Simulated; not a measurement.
# Cu4Sc4O8, PBE +U: a self-consistent calculation at fixed positions

Program: an electronic-structure code (development build), plane waves with its own PAW datasets. The cell matches entry 4000161 of the Crystallography Open Database, at 1.040 times its volume per atom.

## Input

Lengths are in Å, energies in eV and positions fractional. Keys for the starting density, mixing and convergence are left out.

```yaml
crystal:
  lattice:
    - [3.25957885, 0.0, 11.55487419]
    - [-1.62978942, 2.82287451, 0.0]
    - [3.25957885, 0.0, -11.55487419]
  atoms:
    - { symbol: Cu, position: [0.29165, 0.6667, 0.04165] }
    - { symbol: Cu, position: [0.79165, 0.6667, 0.54165] }
    - { symbol: Cu, position: [0.2083, 0.3333, 0.4583] }
    - { symbol: Cu, position: [0.7083, 0.3333, 0.9583] }
    - { symbol: Sc, position: [0.0, 0.0, 0.0] }
    - { symbol: Sc, position: [0.5, 0.0, 0.5] }
    - { symbol: Sc, position: [0.25, 0.0, 0.75] }
    - { symbol: Sc, position: [0.75, 0.0, 0.25] }
    - { symbol: O, position: [0.2114, 0.6667, 0.1219] }
    - { symbol: O, position: [0.7114, 0.6667, 0.6219] }
    - { symbol: O, position: [0.12805, 0.3333, 0.53855] }
    - { symbol: O, position: [0.62805, 0.3333, 0.03855] }
    - { symbol: O, position: [0.3719, 0.6667, 0.9614] }
    - { symbol: O, position: [0.8719, 0.6667, 0.4614] }
    - { symbol: O, position: [0.2886, 0.3334, 0.3781] }
    - { symbol: O, position: [0.7886, 0.3334, 0.8781] }
kpoints:
  mp_grid: { grid: [4, 6, 4], shift: [0.5, 0.5, 0.5] }
magnetization:
  spin_polarized: true
scf:
  occupations: { method: fermi_dirac, width: 0.0355 }
hamiltonian:
  pseudopotentials: { kind: paw }
  xc: pbe
  hubbard:
    projectors: all-electron-ortho-atomic
    sites: [{ species: Cu, l: d, u_eff: 1.0 }]
basis:
  ecutwfc: 420
```

## Result

- Free energy: -39600.9154 eV per cell, -2475.0572 eV per atom (its zero depends on the PAW datasets)
- Energy extrapolated to zero smearing: -39600.9154 eV per cell
- Valence electrons: 168
- k-points at the start of the run: 48
- Spin: collinear, with every site's spin moment under 0.01 μB

Electrons near each atom are the smooth valence density's integral over a sphere (radii in Å: Cu 1.40, Sc 1.40, O 0.95). The spheres may overlap, only waves up to 11 Å⁻¹ are summed, and the values aren't ionic charges.

| Atom | Electrons |
|---|---|
| Cu 1 | 18.89 |
| Cu 2 | 18.89 |
| Cu 3 | 18.89 |
| Cu 4 | 18.89 |
| Sc 5 | 9.86 |
| Sc 6 | 9.86 |
| Sc 7 | 9.86 |
| Sc 8 | 9.86 |
| O 9 | 5.74 |
| O 10 | 5.74 |
| O 11 | 5.74 |
| O 12 | 5.74 |
| O 13 | 5.74 |
| O 14 | 5.74 |
| O 15 | 5.74 |
| O 16 | 5.74 |

Long-wave Fourier components of the smooth valence density, as its integral over the cell times exp(-iG·r), in electrons:

| h k l | d, Å | Re | Im |
|---|---|---|---|
| 2 0 -2 | 5.777 | -14.2 | 0.00 |
| 4 0 -4 | 2.889 | 59.9 | 0.00 |
| 1 0 1 | 2.823 | -21.8 | -0.01 |
| 1 -1 1 | 2.823 | -21.8 | -0.01 |
| 0 1 0 | 2.823 | -21.8 | 0.00 |
| 0 0 2 | 2.742 | 63.8 | 0.02 |
| 2 0 0 | 2.742 | -63.8 | -0.02 |
| 0 1 -2 | 2.742 | -63.8 | 0.02 |
| 2 -1 0 | 2.742 | 63.8 | 0.02 |
| 1 1 -1 | 2.742 | 63.8 | 0.00 |
| 1 -1 -1 | 2.742 | -63.8 | 0.00 |
| 1 0 -3 | 2.536 | 41.4 | 0.00 |
| 3 0 -1 | 2.536 | 41.4 | 0.01 |
| 1 1 -3 | 2.536 | 41.4 | -0.01 |

This state isn't known to be the ground state.
